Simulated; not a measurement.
# Zr2Br2, r2SCAN: a self-consistent calculation at fixed positions

Program: an electronic-structure code (development build), plane waves with its own PAW datasets. The cell is strained, with displaced atoms. It was generated, and needn't be a real material.

## Input

Lengths are in Å, energies in eV and positions fractional. Keys for the starting density, mixing and convergence are left out.

```yaml
crystal:
  lattice:
    - [3.569194, 0.019, 0.020375]
    - [-1.768143, 3.065671, -0.02671]
    - [-1.724691, 0.964596, 9.603496]
  atoms:
    - { symbol: Zr, position: [0.218417, 0.812122, 0.621879] }
    - { symbol: Zr, position: [0.793719, 0.207028, 0.37257] }
    - { symbol: Br, position: [0.386668, 0.57332, 0.178886] }
    - { symbol: Br, position: [0.589967, 0.408902, 0.830535] }
kpoints:
  mp_grid: { grid: [6, 6, 2], shift: [0.0, 0.0, 0.5] }
magnetization:
  spin_polarized: false
scf:
  occupations: { method: fermi_dirac }
  lower_state_search: "off"
hamiltonian:
  pseudopotentials: { kind: paw }
  xc: r2scan
basis:
  ecutwfc: 500
```

## Result

- Free energy: -13980.4028 eV per cell, -3495.1007 eV per atom (its zero depends on the PAW datasets)
- Energy extrapolated to zero smearing: -13980.3907 eV per cell
- Valence electrons: 38
- k-points at the start of the run: 36
- Spin: not polarised

Electrons near each atom are the smooth valence density's integral over a sphere (radii in Å: Zr 1.40, Br 1.40). The spheres may overlap, only waves up to 11 Å⁻¹ are summed, and the values aren't ionic charges.

| Atom | Electrons |
|---|---|
| Zr 1 | 9.82 |
| Zr 2 | 9.88 |
| Br 3 | 6.20 |
| Br 4 | 6.15 |

Long-wave Fourier components of the smooth valence density, as its integral over the cell times exp(-iG·r), in electrons:

| h k l | d, Å | Re | Im |
|---|---|---|---|
| 0 0 1 | 9.618 | -9.80 | -0.44 |
| 0 0 2 | 4.809 | -5.35 | 0.40 |
| 0 0 3 | 3.206 | 2.31 | 1.02 |
| 1 0 0 | 3.085 | -1.93 | -0.46 |
| 0 1 0 | 3.061 | -1.23 | -0.55 |
| 1 -1 -1 | 3.050 | -1.02 | -0.18 |
| 1 0 -1 | 3.029 | -9.07 | 0.66 |
| 1 -1 0 | 3.014 | -7.53 | -0.17 |
| 0 1 1 | 3.001 | -10.2 | 0.47 |
| 1 0 1 | 2.854 | 0.96 | -0.33 |
| 0 1 -1 | 2.840 | 0.40 | -0.72 |
| 1 -1 -2 | 2.811 | 0.73 | -0.44 |
| 1 -1 1 | 2.729 | 14.7 | 0.35 |
| 1 0 -2 | 2.727 | 14.4 | -0.14 |

This state isn't known to be the ground state.
